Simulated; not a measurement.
# C2F2H4, PBE: a self-consistent calculation at fixed positions

Program: an electronic-structure code (development build), plane waves with its own PAW datasets. The system is an isolated atom, molecule or cluster in a periodic box.

## Input

Lengths are in Å, energies in eV and positions fractional. Keys for the starting density, mixing and convergence are left out.

```yaml
crystal:
  lattice:
    - [14.588769, 0.0, 0.0]
    - [0.0, 14.585296, 0.0]
    - [0.0, 0.0, 13.849804]
  atoms:
    - { symbol: C, position: [0.474258432, 0.549376703, 0.483184536] }
    - { symbol: C, position: [0.524730938, 0.456821476, 0.508572855] }
    - { symbol: F, position: [0.446098626, 0.592122144, 0.567778252] }
    - { symbol: F, position: [0.405188068, 0.539216162, 0.426807118] }
    - { symbol: H, position: [0.522153686, 0.594715453, 0.448783576] }
    - { symbol: H, position: [0.498579988, 0.434564482, 0.573192882] }
    - { symbol: H, position: [0.501192216, 0.405284547, 0.453774344] }
    - { symbol: H, position: [0.594811932, 0.461908057, 0.505555008] }
kpoints:
  mp_grid: { grid: [1, 1, 1], shift: [0.0, 0.0, 0.0] }
magnetization:
  spin_polarized: false
scf:
  occupations: { method: fermi_dirac }
  lower_state_search: "off"
hamiltonian:
  pseudopotentials: { kind: paw }
  xc: pbe
basis:
  ecutwfc: 420
```

## Result

- Free energy: -2181.7341 eV per cell, -272.7168 eV per atom (its zero depends on the PAW datasets)
- Energy extrapolated to zero smearing: -2181.7341 eV per cell
- Valence electrons: 26
- k-points at the start of the run: 1
- Spin: not polarised

Electrons near each atom are the smooth valence density's integral over a sphere (radii in Å: C 1.06, F 0.96, H 0.66). The spheres may overlap, only waves up to 11 Å⁻¹ are summed, and the values aren't ionic charges.

| Atom | Electrons |
|---|---|
| C 1 | 5.42 |
| C 2 | 4.71 |
| F 3 | 6.81 |
| F 4 | 6.93 |
| H 5 | 0.93 |
| H 6 | 0.96 |
| H 7 | 0.83 |
| H 8 | 0.95 |

Long-wave Fourier components of the smooth valence density, as its integral over the cell times exp(-iG·r), in electrons:

| h k l | d, Å | Re | Im |
|---|---|---|---|
| 1 0 0 | 14.589 | -23.7 | -5.64 |
| 0 1 0 | 14.585 | -23.4 | 5.06 |
| 0 0 1 | 13.850 | -23.9 | -0.48 |
| 1 1 0 | 10.315 | 23.9 | 0.58 |
| 1 -1 0 | 10.315 | 18.7 | 9.61 |
| 1 0 1 | 10.044 | 21.0 | 5.05 |
| 1 0 -1 | 10.044 | 22.7 | 4.85 |
| 0 1 1 | 10.043 | 21.1 | -3.71 |
| 0 1 -1 | 10.043 | 22.1 | -5.28 |
| 1 1 1 | 8.273 | -20.6 | -0.74 |
| 1 1 -1 | 8.273 | -23.5 | -0.18 |
| 1 -1 1 | 8.273 | -16.9 | -8.99 |
| 1 -1 -1 | 8.273 | -17.7 | -7.96 |
| 2 0 0 | 7.294 | 17.6 | 9.43 |

This state isn't known to be the ground state.
